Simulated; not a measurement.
# GeRbCl3, PBE: a self-consistent calculation at fixed positions

Program: an electronic-structure code (development build), plane waves with its own PAW datasets. The cell is a known structure type with other elements put in, at an estimated volume. It was generated, and needn't be a real material.

## Input

Lengths are in Å, energies in eV and positions fractional. Keys for the starting density, mixing and convergence are left out.

```yaml
crystal:
  lattice:
    - [5.332798, 0.0, 0.0]
    - [0.0, 5.332798, 0.0]
    - [0.0, 0.0, 5.332798]
  atoms:
    - { symbol: Ge, position: [0.0, 0.0, 0.0] }
    - { symbol: Rb, position: [0.5, 0.5, 0.5] }
    - { symbol: Cl, position: [0.5, 0.0, 0.0] }
    - { symbol: Cl, position: [0.0, 0.5, 0.0] }
    - { symbol: Cl, position: [0.0, 0.0, 0.5] }
kpoints:
  mp_grid: { grid: [4, 4, 4], shift: [0.0, 0.0, 0.0] }
magnetization:
  spin_polarized: false
scf:
  occupations: { method: tetrahedron }
  lower_state_search: "off"
hamiltonian:
  pseudopotentials: { kind: paw }
  xc: pbe
basis:
  ecutwfc: 420
```

## Result

- Free energy: -10807.2993 eV per cell, -2161.4599 eV per atom (its zero depends on the PAW datasets)
- Valence electrons: 44
- k-points at the start of the run: 10
- Spin: not polarised

Electrons near each atom are the smooth valence density's integral over a sphere (radii in Å: Ge 1.40, Rb 1.40, Cl 1.28). The spheres may overlap, only waves up to 11 Å⁻¹ are summed, and the values aren't ionic charges.

| Atom | Electrons |
|---|---|
| Ge 1 | 12.38 |
| Rb 2 | 7.44 |
| Cl 3 | 6.19 |
| Cl 4 | 6.19 |
| Cl 5 | 6.19 |

Long-wave Fourier components of the smooth valence density, as the integral over the cell of the density times exp(-iG·r), in electrons:

| h k l | d, Å | Re | Im |
|---|---|---|---|
| 0 0 1 | 5.333 | 11.0 | 0.00 |
| 0 1 0 | 5.333 | 11.0 | 0.00 |
| 1 0 0 | 5.333 | 11.0 | 0.00 |
| 0 1 1 | 3.771 | 11.3 | 0.00 |
| 0 1 -1 | 3.771 | 11.3 | 0.00 |
| 1 0 1 | 3.771 | 11.3 | 0.00 |
| 1 0 -1 | 3.771 | 11.3 | 0.00 |
| 1 1 0 | 3.771 | 11.3 | 0.00 |
| 1 -1 0 | 3.771 | 11.3 | 0.00 |
| 1 1 1 | 3.079 | -5.60 | 0.00 |
| 1 1 -1 | 3.079 | -5.60 | 0.00 |
| 1 -1 1 | 3.079 | -5.60 | 0.00 |
| 1 -1 -1 | 3.079 | -5.60 | 0.00 |
| 0 0 2 | 2.666 | 21.2 | 0.00 |

This state isn't known to be the ground state.
